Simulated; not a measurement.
# TmF2, PBEsol +U with spin-orbit coupling: a self-consistent calculation at fixed positions

Program: an electronic-structure code (development build), plane waves with its own PAW datasets. The cell is a known structure type with other elements put in, at an estimated volume, with no exact symmetry. It was generated, and needn't be a real material.

## Input

Lengths are in Å, energies in eV and positions fractional. Keys for the starting density, mixing and convergence are left out.

```yaml
crystal:
  lattice:
    - [0.0, 2.8002535, 2.8002535]
    - [2.8002535, 0.0, 2.8002535]
    - [2.8002535, 2.8002535, 0.0]
  atoms:
    - { symbol: Tm, position: [0.015096597, 0.998967055, 0.003072517] }
    - { symbol: F, position: [0.249306028, 0.263328593, 0.236192567] }
    - { symbol: F, position: [0.735455722, 0.771704774, 0.742847839] }
kpoints:
  mp_grid: { grid: [6, 6, 6], shift: [0.0, 0.0, 0.0] }
magnetization:
  noncollinear: true
  spin_orbit: true
scf:
  occupations: { method: gaussian, width: 0.0333 }
hamiltonian:
  pseudopotentials: { kind: paw_fr }
  xc: pbesol
  hubbard:
    projectors: all-electron-ortho-atomic
    sites: [{ species: Tm, l: f, u_eff: 5.83 }]
basis:
  ecutwfc: 420
```

## Result

- Free energy: -14414.8291 eV per cell, -4804.9430 eV per atom (its zero depends on the PAW datasets)
- Energy extrapolated to zero smearing: -14414.8209 eV per cell
- Valence electrons: 37
- k-points at the start of the run: 112
- Spin: spinor wavefunctions, with every site's spin moment under 0.01 μB

Electrons near each atom are the smooth valence density's integral over a sphere (radii in Å: Tm 1.40, F 0.96). The spheres may overlap, only waves up to 11 Å⁻¹ are summed, and the values aren't ionic charges.

| Atom | Electrons |
|---|---|
| Tm 1 | 20.87 |
| F 2 | 6.71 |
| F 3 | 6.71 |

Eigenvalues of the Hubbard occupation matrices (spin and orbital together):

- Tm 1 4f: 0.42 0.42 1.00 1.00 1.00 1.00 1.00 1.00 1.00 1.00 1.00 1.00 1.00 1.00

Long-wave Fourier components of the smooth valence density, as its integral over the cell times exp(-iG·r), in electrons:

| h k l | d, Å | Re | Im |
|---|---|---|---|
| 0 1 0 | 3.233 | 16.9 | 0.07 |
| 1 0 0 | 3.233 | 16.0 | -1.59 |
| 1 1 1 | 3.233 | 16.4 | -1.78 |
| 0 0 1 | 3.233 | 16.8 | -0.30 |
| 0 1 1 | 2.800 | 4.72 | 0.27 |
| 1 0 1 | 2.800 | 4.67 | -2.95 |
| 1 1 0 | 2.800 | 4.66 | -0.69 |
| 1 -1 0 | 1.980 | 19.4 | 0.06 |
| 0 1 -1 | 1.980 | 19.4 | -1.08 |
| 1 0 -1 | 1.980 | 19.5 | -1.02 |
| 1 2 1 | 1.980 | 19.4 | -2.01 |
| 2 1 1 | 1.980 | 19.3 | -1.93 |
| 1 1 2 | 1.980 | 19.4 | -0.92 |
| 0 2 1 | 1.689 | 9.26 | 0.01 |

A later search on this cell and these settings reached a lower state, so the state above isn't the ground state. An open f shell has many self-consistent states, and a run often ends in a higher one.
